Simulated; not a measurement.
# Mg2Pd4Tb4, a composed functional: a self-consistent calculation at fixed positions

Program: an electronic-structure code (development build), plane waves with its own PAW datasets. The cell is strained, with displaced atoms. It was generated, and needn't be a real material.

## Input

Lengths are in Å, energies in eV and positions fractional. Keys for the starting density, mixing and convergence are left out.

```yaml
crystal:
  lattice:
    - [7.717812, -0.024337, -0.099933]
    - [-0.024337, 7.449008, -0.123059]
    - [-0.049871, -0.061412, 3.890616]
  atoms:
    - { symbol: Mg, position: [0.020533, 0.980078, 0.996308] }
    - { symbol: Mg, position: [0.482682, 0.451418, 0.024723] }
    - { symbol: Pd, position: [0.411659, 0.893682, 0.013796] }
    - { symbol: Pd, position: [0.112995, 0.396423, 0.028317] }
    - { symbol: Pd, position: [0.612288, 0.133586, 0.015072] }
    - { symbol: Pd, position: [0.88786, 0.631639, 0.018759] }
    - { symbol: Tb, position: [0.193511, 0.662978, 0.57196] }
    - { symbol: Tb, position: [0.317169, 0.176436, 0.500249] }
    - { symbol: Tb, position: [0.837136, 0.325911, 0.462859] }
    - { symbol: Tb, position: [0.669212, 0.821505, 0.456072] }
kpoints:
  mp_grid: { grid: [3, 3, 5], shift: [0.0, 0.0, 0.5] }
magnetization:
  spin_polarized: false
scf:
  occupations: { method: fermi_dirac, width: 0.04 }
  lower_state_search: standard
hamiltonian:
  pseudopotentials: { kind: paw }
  xc: { exchange: r2scan, correlation: pbe }
basis:
  ecutwfc: 500
```

## Result

- Free energy: -71599.0534 eV per cell, -7159.9053 eV per atom (its zero depends on the PAW datasets)
- Energy extrapolated to zero smearing: -71599.0105 eV per cell
- Valence electrons: 168
- k-points at the start of the run: 23
- Spin: not polarised

Electrons near each atom are the smooth valence density's integral over a sphere (radii in Å: Mg 1.40, Pd 1.40, Tb 1.40). The spheres may overlap, only waves up to 11 Å⁻¹ are summed, and the values aren't ionic charges.

| Atom | Electrons |
|---|---|
| Mg 1 | 8.90 |
| Mg 2 | 9.02 |
| Pd 3 | 17.57 |
| Pd 4 | 17.54 |
| Pd 5 | 17.57 |
| Pd 6 | 17.48 |
| Tb 7 | 16.80 |
| Tb 8 | 16.81 |
| Tb 9 | 16.79 |
| Tb 10 | 16.80 |

Long-wave Fourier components of the smooth valence density, as its integral over the cell times exp(-iG·r), in electrons:

| h k l | d, Å | Re | Im |
|---|---|---|---|
| 1 0 0 | 7.716 | -2.03 | -2.38 |
| 0 1 0 | 7.446 | -1.68 | -2.04 |
| 1 -1 0 | 5.377 | -30.0 | 0.23 |
| 1 1 0 | 5.339 | -33.6 | 4.62 |
| 0 0 1 | 3.888 | 18.2 | -8.56 |
| 2 0 0 | 3.858 | -4.90 | 0.27 |
| 0 2 0 | 3.723 | -12.2 | 4.53 |
| 1 0 -1 | 3.509 | -11.0 | -1.54 |
| 0 1 -1 | 3.493 | 6.01 | 1.05 |
| 1 0 1 | 3.437 | 9.80 | 3.26 |
| 2 -1 0 | 3.435 | 1.83 | -2.25 |
| 2 1 0 | 3.416 | 6.45 | -3.16 |
| 0 1 1 | 3.402 | -4.14 | -0.20 |
| 1 -2 0 | 3.362 | 7.78 | -4.77 |

This state isn't known to be the ground state.
